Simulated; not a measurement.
# K3GaCl6, r2SCAN: a self-consistent calculation at fixed positions

Program: an electronic-structure code (development build), plane waves with its own PAW datasets. The cell is a known structure type with other elements put in, at an estimated volume. It was generated, and needn't be a real material.

## Input

Lengths are in Å, energies in eV and positions fractional. Keys for the starting density, mixing and convergence are left out.

```yaml
crystal:
  lattice:
    - [0.0, 4.910735, 4.910735]
    - [4.910735, 0.0, 4.910735]
    - [4.910735, 4.910735, 0.0]
  atoms:
    - { symbol: K, position: [0.25, 0.25, 0.25] }
    - { symbol: K, position: [0.75, 0.75, 0.75] }
    - { symbol: K, position: [0.0, 0.0, 0.0] }
    - { symbol: Ga, position: [0.5, 0.5, 0.5] }
    - { symbol: Cl, position: [0.7098, 0.2902, 0.2902] }
    - { symbol: Cl, position: [0.2902, 0.7098, 0.2902] }
    - { symbol: Cl, position: [0.2902, 0.7098, 0.7098] }
    - { symbol: Cl, position: [0.7098, 0.2902, 0.7098] }
    - { symbol: Cl, position: [0.2902, 0.2902, 0.7098] }
    - { symbol: Cl, position: [0.7098, 0.7098, 0.2902] }
kpoints:
  mp_grid: { grid: [3, 3, 3], shift: [0.0, 0.0, 0.0] }
magnetization:
  spin_polarized: false
scf:
  occupations: { method: fermi_dirac }
  lower_state_search: "off"
hamiltonian:
  pseudopotentials: { kind: paw }
  xc: r2scan
basis:
  ecutwfc: 500
```

## Result

- Free energy: -14932.7208 eV per cell, -1493.2721 eV per atom (its zero depends on the PAW datasets)
- Energy extrapolated to zero smearing: -14932.7208 eV per cell
- Valence electrons: 82
- k-points at the start of the run: 4
- Spin: not polarised

Electrons near each atom are the smooth valence density's integral over a sphere (radii in Å: K 1.40, Ga 1.40, Cl 1.28). The spheres may overlap, only waves up to 11 Å⁻¹ are summed, and the values aren't ionic charges.

| Atom | Electrons |
|---|---|
| K 1 | 7.78 |
| K 2 | 7.78 |
| K 3 | 7.93 |
| Ga 4 | 14.09 |
| Cl 5 | 6.47 |
| Cl 6 | 6.47 |
| Cl 7 | 6.47 |
| Cl 8 | 6.47 |
| Cl 9 | 6.47 |
| Cl 10 | 6.47 |

Long-wave Fourier components of the smooth valence density, as its integral over the cell times exp(-iG·r), in electrons:

| h k l | d, Å | Re | Im |
|---|---|---|---|
| 0 0 1 | 5.670 | -12.8 | 0.00 |
| 0 1 0 | 5.670 | -12.8 | 0.00 |
| 1 0 0 | 5.670 | -12.8 | 0.00 |
| 1 1 1 | 5.670 | -12.8 | 0.00 |
| 0 1 1 | 4.911 | 16.5 | 0.00 |
| 1 0 1 | 4.911 | 16.5 | 0.00 |
| 1 1 0 | 4.911 | 16.5 | 0.00 |
| 0 1 -1 | 3.472 | 20.2 | 0.00 |
| 1 0 -1 | 3.472 | 20.2 | 0.00 |
| 1 1 2 | 3.472 | 20.2 | 0.00 |
| 1 2 1 | 3.472 | 20.2 | 0.00 |
| 1 -1 0 | 3.472 | 20.2 | 0.00 |
| 2 1 1 | 3.472 | 20.2 | 0.00 |
| 0 1 2 | 2.961 | -2.63 | 0.00 |

This state isn't known to be the ground state.
